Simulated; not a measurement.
# Ti2O4, HSE06: a self-consistent calculation at fixed positions

Program: an electronic-structure code (development build), plane waves with its own PAW datasets. The cell is strained, with displaced atoms. It was generated, and needn't be a real material.

## Input

Lengths are in Å, energies in eV and positions fractional. Keys for the starting density, mixing and convergence are left out.

```yaml
crystal:
  lattice:
    - [-1.84795144, 1.83576155, 4.646558]
    - [1.8443627, -1.86343541, 4.65613127]
    - [1.85707979, 1.87256375, -4.65755771]
  atoms:
    - { symbol: Ti, position: [0.00641096, 0.99392767, 0.00173074], spin: 1.0 }
    - { symbol: Ti, position: [0.74938981, 0.24234603, 0.49863083], spin: 1.0 }
    - { symbol: O, position: [0.16914782, 0.18287868, 0.99637856] }
    - { symbol: O, position: [0.93568481, 0.41818076, 0.49636103] }
    - { symbol: O, position: [0.57622406, 0.07440879, 0.49914308] }
    - { symbol: O, position: [0.82300296, 0.82725891, 0.00383264] }
kpoints:
  mp_grid: { grid: [3, 3, 4], shift: [0, 0, 0] }
magnetization:
  spin_polarized: true
scf:
  occupations: { method: fermi_dirac }
hamiltonian:
  pseudopotentials: { kind: paw }
  xc: hse06
basis:
  ecutwfc: 420
```

## Result

The hybrid ran on the mesh above. Its free energy and density were then corrected to a 5×5×7 mesh, by adding the change that a PBE run showed between the two meshes.

- Free energy: -7269.7641 eV per cell, -1211.6274 eV per atom (its zero depends on the PAW datasets)
- Valence electrons: 48
- k-points at the start of the run: 19
- Spin: collinear, with every site's spin moment under 0.01 μB

Electrons near each atom are the smooth valence density's integral over a sphere (radii in Å: Ti 1.40, O 0.95). The spheres may overlap, only waves up to 11 Å⁻¹ are summed, and the values aren't ionic charges.

| Atom | Electrons |
|---|---|
| Ti 1 | 13.51 |
| Ti 2 | 13.64 |
| O 3 | 6.03 |
| O 4 | 6.00 |
| O 5 | 6.10 |
| O 6 | 6.03 |

Long-wave Fourier components of the smooth valence density, as its integral over the cell times exp(-iG·r), in electrons:

| h k l | d, Å | Re | Im |
|---|---|---|---|
| 1 1 -1 | 4.651 | -0.09 | -0.45 |
| 0 1 -1 | 3.452 | 11.6 | 12.7 |
| 1 0 -1 | 3.440 | 11.9 | -12.1 |
| 0 1 0 | 3.438 | 12.6 | -12.3 |
| 1 0 0 | 3.438 | 12.5 | 11.8 |
| 0 0 1 | 2.626 | 0.00 | -0.25 |
| 1 -1 0 | 2.613 | -0.01 | 0.74 |
| 1 2 -2 | 2.386 | -1.01 | 2.37 |
| 2 1 -2 | 2.378 | -2.52 | -1.90 |
| 1 2 -1 | 2.376 | -2.26 | -1.22 |
| 2 1 -1 | 2.372 | -0.96 | 1.34 |
| 2 2 -2 | 2.326 | 7.28 | 0.72 |
| 1 1 -2 | 2.292 | 2.20 | 0.53 |
| 1 1 0 | 2.282 | 2.54 | 0.37 |

This state isn't known to be the ground state. A hybrid can settle in a wrong state on a partly filled d or f shell, so these values are doubtful.
